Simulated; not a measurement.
# Se4ScV2, PBEsol with spin-orbit coupling: a self-consistent calculation at fixed positions

Program: an electronic-structure code (development build), plane waves with its own PAW datasets. The cell is a known structure type with other elements put in, then strained and with its atoms displaced. It was generated, and needn't be a real material.

## Input

Lengths are in Å, energies in eV and positions fractional. Keys for the starting density, mixing and convergence are left out.

```yaml
crystal:
  lattice:
    - [-0.033972, 3.399962, -0.085885]
    - [4.130018, -1.874335, 5.542007]
    - [2.936247, 0.105893, -5.346652]
  atoms:
    - { symbol: Se, position: [0.642388, 0.277035, 0.971816] }
    - { symbol: Se, position: [0.352562, 0.764594, 0.055242] }
    - { symbol: Sc, position: [0.997828, 0.998783, 0.009242] }
    - { symbol: Se, position: [0.91519, 0.785812, 0.554556] }
    - { symbol: Se, position: [0.11592, 0.207979, 0.475493] }
    - { symbol: V, position: [0.282013, 0.520658, 0.311688], spin: 2, spin_axis: [0.48129, 0.01736, -0.87639] }
    - { symbol: V, position: [0.713921, 0.4796, 0.699266], spin: 2, spin_axis: [0.48129, 0.01736, -0.87639] }
kpoints:
  mp_grid: { grid: [6, 3, 3], shift: [0.0, 0.5, 0.0] }
magnetization:
  noncollinear: true
  spin_orbit: true
scf:
  occupations: { method: cold, width: 0.0468 }
hamiltonian:
  pseudopotentials: { kind: paw_fr }
  xc: pbesol
basis:
  ecutwfc: 420
```

## Result

- Free energy: -29585.8441 eV per cell, -4226.5492 eV per atom (its zero depends on the PAW datasets)
- Energy extrapolated to zero smearing: -29585.8445 eV per cell
- Valence electrons: 101
- k-points at the start of the run: 54
- Spin: spinor wavefunctions
- Total spin moment of the cell: about (-0.1, 0.0, 0.0) μB

Electrons near each atom are the smooth valence density's integral over a sphere (radii in Å: Se 1.40, Sc 1.40, V 1.40). The spheres may overlap, only waves up to 11 Å⁻¹ are summed, and the values aren't ionic charges. The spin moments are the program's own, under a smooth weight round each atom that overlaps its neighbours', so an atom can show some of a neighbour's spin and they needn't add up to the total.

| Atom | Electrons | Spin moment (x, y, z), μB |
|---|---|---|
| Se 1 | 15.20 | 0.00, 0.00, 0.00 |
| Se 2 | 15.25 | 0.00, 0.00, 0.00 |
| Sc 3 | 10.04 | -0.01, 0.00, 0.00 |
| Se 4 | 15.22 | 0.00, 0.00, 0.00 |
| Se 5 | 15.17 | 0.00, 0.00, 0.00 |
| V 6 | 12.10 | 1.14, -0.28, -0.04 |
| V 7 | 12.16 | -1.24, 0.30, 0.04 |

Long-wave Fourier components of the smooth valence density, as its integral over the cell times exp(-iG·r), in electrons:

| h k l | d, Å | Re | Im |
|---|---|---|---|
| 0 1 0 | 6.248 | -7.55 | 0.38 |
| 0 0 1 | 5.553 | 1.18 | 0.00 |
| 0 1 -1 | 5.404 | 5.73 | 1.16 |
| 0 1 1 | 3.496 | 9.62 | -0.94 |
| 0 2 -1 | 3.385 | 5.95 | 7.39 |
| 1 -1 0 | 3.312 | 8.49 | -4.63 |
| 1 0 0 | 3.244 | 7.33 | -1.97 |
| 0 2 0 | 3.124 | -18.3 | 5.16 |
| 0 1 -2 | 3.047 | 3.26 | 0.17 |
| 1 -1 1 | 3.013 | -3.51 | 1.25 |
| 1 0 -1 | 2.922 | 0.48 | 0.41 |
| 0 0 2 | 2.777 | 29.6 | -6.35 |
| 1 -2 1 | 2.735 | 20.8 | 0.22 |
| 0 2 -2 | 2.702 | -44.4 | -3.19 |

This state isn't known to be the ground state.
